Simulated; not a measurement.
# Ca2Cu2O4, r2SCAN +U: a self-consistent calculation at fixed positions

Program: an electronic-structure code (development build), plane waves with its own PAW datasets. The cell matches entry 1525980 of the Crystallography Open Database, at 0.976 times its volume per atom.

## Input

Lengths are in Å, energies in eV and positions fractional. Keys for the starting density, mixing and convergence are left out.

```yaml
crystal:
  lattice:
    - [3.86590806, 0.0, 0.0]
    - [0.0, 3.86590806, 0.0]
    - [0.0, 0.0, 6.37076253]
  atoms:
    - { symbol: Ca, position: [0.5, 0.5, 0.25], spin: 0.0 }
    - { symbol: Ca, position: [0.5, 0.5, 0.75], spin: 0.0 }
    - { symbol: Cu, position: [0.0, 0.0, 0.0], spin: 1.0 }
    - { symbol: Cu, position: [0.0, 0.0, 0.5], spin: -1.0 }
    - { symbol: O, position: [0.0, 0.5, 0.0], spin: 0.0 }
    - { symbol: O, position: [0.0, 0.5, 0.5], spin: 0.0 }
    - { symbol: O, position: [0.5, 0.0, 0.0], spin: 0.0 }
    - { symbol: O, position: [0.5, 0.0, 0.5], spin: 0.0 }
kpoints:
  mp_grid: { grid: [5, 5, 3], shift: [0.5, 0.5, 0.5] }
magnetization:
  spin_polarized: true
scf:
  occupations: { method: gaussian, width: 0.0139 }
hamiltonian:
  pseudopotentials: { kind: paw }
  xc: r2scan
  hubbard:
    projectors: atomic
    sites: [{ species: Cu, l: d, u: 6.02, j: 0.62 }]
basis:
  ecutwfc: 500
```

## Result

- Free energy: -19183.7775 eV per cell, -2397.9722 eV per atom (its zero depends on the PAW datasets)
- Energy extrapolated to zero smearing: -19183.7770 eV per cell
- Valence electrons: 82
- k-points at the start of the run: 12
- Spin: collinear
- Total spin moment of the cell: about -0.5 μB

Electrons near each atom are the smooth valence density's integral over a sphere (radii in Å: Ca 1.40, Cu 1.40, O 0.95). The spheres may overlap, only waves up to 11 Å⁻¹ are summed, and the values aren't ionic charges. The spin moments are the program's own, from other spheres that don't overlap.

| Atom | Electrons | Spin moment, μB |
|---|---|---|
| Ca 1 | 8.54 | 0.00 |
| Ca 2 | 8.54 | 0.00 |
| Cu 3 | 19.19 | -0.20 |
| Cu 4 | 19.19 | -0.20 |
| O 5 | 5.71 | -0.04 |
| O 6 | 5.71 | -0.04 |
| O 7 | 5.71 | -0.04 |
| O 8 | 5.71 | -0.04 |

Long-wave Fourier components of the smooth valence density, as its integral over the cell times exp(-iG·r), in electrons:

| h k l | d, Å | Re | Im |
|---|---|---|---|
| 0 1 0 | 3.866 | 18.2 | 0.00 |
| 1 0 0 | 3.866 | 18.2 | 0.00 |
| 0 0 2 | 3.185 | 36.7 | 0.00 |
| 1 1 0 | 2.734 | 21.1 | 0.00 |
| 1 -1 0 | 2.734 | 21.1 | 0.00 |
| 0 1 2 | 2.458 | 35.5 | 0.00 |
| 0 1 -2 | 2.458 | 35.5 | 0.00 |
| 1 0 2 | 2.458 | 35.5 | 0.00 |
| 1 0 -2 | 2.458 | 35.5 | 0.00 |
| 1 1 2 | 2.075 | 3.30 | 0.00 |
| 1 1 -2 | 2.075 | 3.30 | 0.00 |
| 1 -1 2 | 2.075 | 3.30 | 0.00 |
| 1 -1 -2 | 2.075 | 3.30 | 0.00 |
| 0 2 0 | 1.933 | 40.7 | 0.00 |

This state isn't known to be the ground state.
